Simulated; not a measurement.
# Ru2Ce2B2, PBE +U: a self-consistent calculation at fixed positions

Program: an electronic-structure code (development build), plane waves with its own PAW datasets. The cell is a known structure type with other elements put in, then strained and with its atoms displaced. It was generated, and needn't be a real material.

## Input

Lengths are in Å, energies in eV and positions fractional. Keys for the starting density, mixing and convergence are left out.

```yaml
crystal:
  lattice:
    - [4.089307, 0.005323, -0.00701]
    - [0.005323, 4.012453, 0.000247]
    - [-0.011515, 0.000406, 6.672872]
  atoms:
    - { symbol: Ru, position: [0.760919, 0.279378, 0.988151] }
    - { symbol: Ru, position: [0.201915, 0.729871, 0.979255] }
    - { symbol: Ce, position: [0.237577, 0.228586, 0.656267] }
    - { symbol: Ce, position: [0.773233, 0.786224, 0.309604] }
    - { symbol: B, position: [0.249953, 0.22713, 0.186301] }
    - { symbol: B, position: [0.744778, 0.794953, 0.853903] }
kpoints:
  mp_grid: { grid: [5, 5, 3], shift: [0.0, 0.0, 0.0] }
magnetization:
  spin_polarized: true
scf:
  occupations: { method: fermi_dirac }
hamiltonian:
  pseudopotentials: { kind: paw }
  xc: pbe
  hubbard:
    projectors: all-electron-ortho-atomic
    sites: [{ species: Ru, l: d, u_eff: 0.8 }]
basis:
  ecutwfc: 420
```

## Result

- Free energy: -25219.8170 eV per cell, -4203.3028 eV per atom (its zero depends on the PAW datasets)
- Energy extrapolated to zero smearing: -25219.6443 eV per cell
- Valence electrons: 62
- k-points at the start of the run: 38
- Spin: collinear
- Total spin moment of the cell: about -1.6 μB

Electrons near each atom are the smooth valence density's integral over a sphere (radii in Å: Ru 1.40, Ce 1.40, B 1.15). The spheres may overlap, only waves up to 11 Å⁻¹ are summed, and the values aren't ionic charges. The spin moments are the program's own, from other spheres that don't overlap.

| Atom | Electrons | Spin moment, μB |
|---|---|---|
| Ru 1 | 15.42 | 0.03 |
| Ru 2 | 15.44 | 0.03 |
| Ce 3 | 9.39 | -0.73 |
| Ce 4 | 9.43 | -0.50 |
| B 5 | 2.52 | 0.01 |
| B 6 | 2.90 | 0.01 |

Long-wave Fourier components of the smooth valence density, as its integral over the cell times exp(-iG·r), in electrons:

| h k l | d, Å | Re | Im |
|---|---|---|---|
| 0 0 1 | 6.673 | 22.3 | 1.63 |
| 1 0 0 | 4.089 | 5.94 | 0.45 |
| 0 1 0 | 4.012 | -0.37 | -0.08 |
| 1 0 -1 | 3.492 | -4.27 | 2.02 |
| 1 0 1 | 3.481 | 11.1 | 2.06 |
| 0 1 1 | 3.439 | 2.49 | 0.75 |
| 0 1 -1 | 3.438 | -10.2 | 2.24 |
| 0 0 2 | 3.336 | 12.8 | 3.45 |
| 1 1 0 | 2.868 | 6.85 | 2.34 |
| 1 -1 0 | 2.860 | -7.46 | -2.40 |
| 1 1 -1 | 2.637 | 16.8 | -0.44 |
| 1 1 1 | 2.632 | 19.1 | 3.40 |
| 1 -1 -1 | 2.631 | -19.2 | -0.13 |
| 1 -1 1 | 2.627 | -18.6 | -4.49 |

This state isn't known to be the ground state. An open f shell has many self-consistent states, and a run often ends in a higher one.
